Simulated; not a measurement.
# Cs4Sn2As4, r2SCAN: a self-consistent calculation at fixed positions

Program: an electronic-structure code (development build), plane waves with its own PAW datasets. The cell is strained, with displaced atoms. It was generated, and needn't be a real material.

## Input

Lengths are in Å, energies in eV and positions fractional. Keys for the starting density, mixing and convergence are left out.

```yaml
crystal:
  lattice:
    - [0.0897, 0.108593, 6.710902]
    - [7.508679, -4.002069, 3.389608]
    - [7.235927, 3.655116, -3.200519]
  atoms:
    - { symbol: Cs, position: [0.343971, 0.000798, 0.688509] }
    - { symbol: Cs, position: [0.663623, 0.980949, 0.300766] }
    - { symbol: Cs, position: [0.148411, 0.645338, 0.97856] }
    - { symbol: Cs, position: [0.805378, 0.317759, 0.977987] }
    - { symbol: Sn, position: [0.23946, 0.522658, 0.490868] }
    - { symbol: Sn, position: [0.799958, 0.484326, 0.512122] }
    - { symbol: As, position: [0.321544, 0.767123, 0.427059] }
    - { symbol: As, position: [0.707851, 0.212141, 0.58488] }
    - { symbol: As, position: [0.158555, 0.41192, 0.768267] }
    - { symbol: As, position: [0.827019, 0.602498, 0.20004] }
kpoints:
  mp_grid: { grid: [4, 3, 3], shift: [0.5, 0.0, 0.0] }
magnetization:
  spin_polarized: false
scf:
  occupations: { method: gaussian, width: 0.294 }
  lower_state_search: "off"
hamiltonian:
  pseudopotentials: { kind: paw }
  xc: r2scan
basis:
  ecutwfc: 500
```

## Result

- Free energy: -54283.5285 eV per cell, -5428.3529 eV per atom (its zero depends on the PAW datasets)
- Energy extrapolated to zero smearing: -54283.5283 eV per cell
- Valence electrons: 124
- k-points at the start of the run: 18
- Spin: not polarised

Electrons near each atom are the smooth valence density's integral over a sphere (radii in Å: Cs 1.40, Sn 1.40, As 1.40). The spheres may overlap, only waves up to 11 Å⁻¹ are summed, and the values aren't ionic charges.

| Atom | Electrons |
|---|---|
| Cs 1 | 6.69 |
| Cs 2 | 6.70 |
| Cs 3 | 6.70 |
| Cs 4 | 6.70 |
| Sn 5 | 12.36 |
| Sn 6 | 12.42 |
| As 7 | 14.12 |
| As 8 | 13.96 |
| As 9 | 14.38 |
| As 10 | 14.10 |

Long-wave Fourier components of the smooth valence density, as its integral over the cell times exp(-iG·r), in electrons:

| h k l | d, Å | Re | Im |
|---|---|---|---|
| 0 1 1 | 7.364 | 33.2 | -2.10 |
| 0 1 0 | 7.002 | -35.9 | 1.85 |
| 0 0 1 | 6.732 | -34.0 | 3.43 |
| 1 1 0 | 6.167 | -3.93 | 1.08 |
| 1 0 -1 | 6.042 | -4.08 | 0.83 |
| 1 0 0 | 5.157 | 7.48 | 1.88 |
| 1 1 -1 | 4.993 | -8.15 | 0.00 |
| 1 -1 -1 | 4.246 | 31.7 | -1.14 |
| 0 2 1 | 4.241 | -22.7 | 1.18 |
| 1 2 0 | 4.234 | 23.5 | -4.53 |
| 1 1 1 | 4.203 | -22.3 | 2.25 |
| 0 1 2 | 4.062 | -25.8 | 1.87 |
| 1 0 -2 | 4.038 | -28.1 | 1.88 |
| 1 2 1 | 4.014 | -3.23 | -3.37 |

This state isn't known to be the ground state.
